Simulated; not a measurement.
# Te8Cu3I2, a composed functional: a self-consistent calculation at fixed positions

Program: an electronic-structure code (development build), plane waves with its own PAW datasets. The cell is a known structure type with other elements put in, then strained and with its atoms displaced. It was generated, and needn't be a real material.

## Input

Lengths are in Å, energies in eV and positions fractional. Keys for the starting density, mixing and convergence are left out.

```yaml
crystal:
  lattice:
    - [-9.931413, -0.08685, 0.064841]
    - [-1.754999, -3.971001, 5.301145]
    - [-1.688505, 3.963113, 5.316402]
  atoms:
    - { symbol: Te, position: [0.769445, 0.645718, 0.664878] }
    - { symbol: Te, position: [0.249856, 0.325328, 0.327355] }
    - { symbol: Cu, position: [0.642853, 0.07357, 0.079349] }
    - { symbol: Cu, position: [0.336933, 0.926323, 0.920466] }
    - { symbol: Te, position: [0.633224, 0.418062, 0.772348] }
    - { symbol: Te, position: [0.380855, 0.18765, 0.621007] }
    - { symbol: Te, position: [0.374109, 0.590591, 0.233884] }
    - { symbol: Te, position: [0.648469, 0.764911, 0.398008] }
    - { symbol: Cu, position: [0.496417, 0.513203, 0.490871] }
    - { symbol: Te, position: [0.376661, 0.127687, 0.103394] }
    - { symbol: Te, position: [0.646466, 0.844861, 0.854482] }
    - { symbol: I, position: [0.861941, 0.215753, 0.176348] }
    - { symbol: I, position: [0.151651, 0.777801, 0.755705] }
kpoints:
  mp_grid: { grid: [2, 3, 3], shift: [0.0, 0.5, 0.5] }
magnetization:
  spin_polarized: false
scf:
  occupations: { method: fermi_dirac }
  lower_state_search: "off"
hamiltonian:
  pseudopotentials: { kind: paw }
  xc: { exchange: r2scan, correlation: pbesol }
basis:
  ecutwfc: 500
```

## Result

- Free energy: -90998.7719 eV per cell, -6999.9055 eV per atom (its zero depends on the PAW datasets)
- Energy extrapolated to zero smearing: -90998.6964 eV per cell
- Valence electrons: 219
- k-points at the start of the run: 10
- Spin: not polarised

Electrons near each atom are the smooth valence density's integral over a sphere (radii in Å: Te 1.40, Cu 1.40, I 1.40). The spheres may overlap, only waves up to 11 Å⁻¹ are summed, and the values aren't ionic charges.

| Atom | Electrons |
|---|---|
| Te 1 | 15.39 |
| Te 2 | 14.79 |
| Cu 3 | 18.62 |
| Cu 4 | 18.86 |
| Te 5 | 14.76 |
| Te 6 | 14.47 |
| Te 7 | 14.65 |
| Te 8 | 14.66 |
| Cu 9 | 19.01 |
| Te 10 | 14.65 |
| Te 11 | 14.79 |
| I 12 | 15.05 |
| I 13 | 15.05 |

Long-wave Fourier components of the smooth valence density, as its integral over the cell times exp(-iG·r), in electrons:

| h k l | d, Å | Re | Im |
|---|---|---|---|
| 1 0 0 | 9.426 | -78.0 | 1.06 |
| 0 0 1 | 6.363 | 8.92 | 4.08 |
| 0 1 0 | 6.338 | 5.49 | 3.44 |
| 1 1 0 | 5.834 | -9.86 | -5.71 |
| 1 0 1 | 5.762 | -6.25 | 1.88 |
| 1 1 1 | 5.401 | 12.8 | -2.49 |
| 0 1 1 | 5.297 | 19.4 | -7.71 |
| 1 0 -1 | 4.892 | 9.90 | -0.39 |
| 1 -1 0 | 4.827 | 12.7 | -6.00 |
| 2 0 0 | 4.713 | -32.9 | 3.81 |
| 2 1 1 | 4.247 | -5.86 | 4.57 |
| 2 1 0 | 4.212 | 20.9 | -5.19 |
| 2 0 1 | 4.150 | 15.3 | -1.34 |
| 1 -1 -1 | 4.100 | -117 | 5.07 |

This state isn't known to be the ground state.
